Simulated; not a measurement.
# Ru4V2, r2SCANh: a self-consistent calculation at fixed positions

Program: an electronic-structure code (development build), plane waves with its own PAW datasets. The cell is a known structure type with other elements put in, at an estimated volume. It was generated, and needn't be a real material.

## Input

Lengths are in Å, energies in eV and positions fractional. Keys for the starting density, mixing and convergence are left out.

```yaml
crystal:
  lattice:
    - [0.0, 3.38022483, 3.38022483]
    - [3.38022483, 0.0, 3.38022483]
    - [3.38022483, 3.38022483, 0.0]
  atoms:
    - { symbol: Ru, position: [0.625, 0.625, 0.625], spin: 2.0 }
    - { symbol: Ru, position: [0.125, 0.625, 0.625], spin: -2.0 }
    - { symbol: Ru, position: [0.625, 0.625, 0.125], spin: 2.0 }
    - { symbol: Ru, position: [0.625, 0.125, 0.625], spin: -2.0 }
    - { symbol: V, position: [0.0, 0.0, 0.0], spin: 2.0 }
    - { symbol: V, position: [0.25, 0.25, 0.25], spin: -2.0 }
kpoints:
  mp_grid: { grid: [5, 5, 5], shift: [0, 0, 0] }
magnetization:
  spin_polarized: true
scf:
  occupations: { method: fermi_dirac }
hamiltonian:
  pseudopotentials: { kind: paw }
  xc: r2scanh
basis:
  ecutwfc: 500
```

## Result

- Free energy: -29390.2016 eV per cell, -4898.3669 eV per atom (its zero depends on the PAW datasets)
- Energy extrapolated to zero smearing: -29390.1559 eV per cell
- Valence electrons: 90
- k-points at the start of the run: 27
- Spin: collinear
- Total spin moment of the cell: about -0.8 μB

Electrons near each atom are the smooth valence density's integral over a sphere (radii in Å: Ru 1.40, V 1.40). The spheres may overlap, only waves up to 11 Å⁻¹ are summed, and the values aren't ionic charges. The spin moments are the program's own, from other spheres that don't overlap.

| Atom | Electrons | Spin moment, μB |
|---|---|---|
| Ru 1 | 16.12 | 0.89 |
| Ru 2 | 16.12 | 0.89 |
| Ru 3 | 16.12 | 0.89 |
| Ru 4 | 16.12 | 0.89 |
| V 5 | 12.27 | -2.02 |
| V 6 | 12.27 | -2.02 |

Long-wave Fourier components of the smooth valence density, as its integral over the cell times exp(-iG·r), in electrons:

| h k l | d, Å | Re | Im |
|---|---|---|---|
| 0 0 1 | 3.903 | -6.80 | 6.80 |
| 0 1 0 | 3.903 | -6.80 | 6.80 |
| 1 0 0 | 3.903 | -6.80 | 6.80 |
| 1 1 1 | 3.903 | -6.80 | -6.80 |
| 0 1 -1 | 2.390 | 13.7 | 0.00 |
| 1 0 -1 | 2.390 | 13.7 | 0.00 |
| 1 1 2 | 2.390 | 13.7 | 0.00 |
| 1 -1 0 | 2.390 | 13.7 | 0.00 |
| 1 2 1 | 2.390 | 13.7 | 0.00 |
| 2 1 1 | 2.390 | 13.7 | 0.00 |
| 0 1 2 | 2.038 | 14.2 | 14.2 |
| 0 2 1 | 2.038 | 14.2 | 14.2 |
| 1 0 2 | 2.038 | 14.2 | 14.2 |
| 1 1 -1 | 2.038 | 14.2 | -14.2 |

This state isn't known to be the ground state.
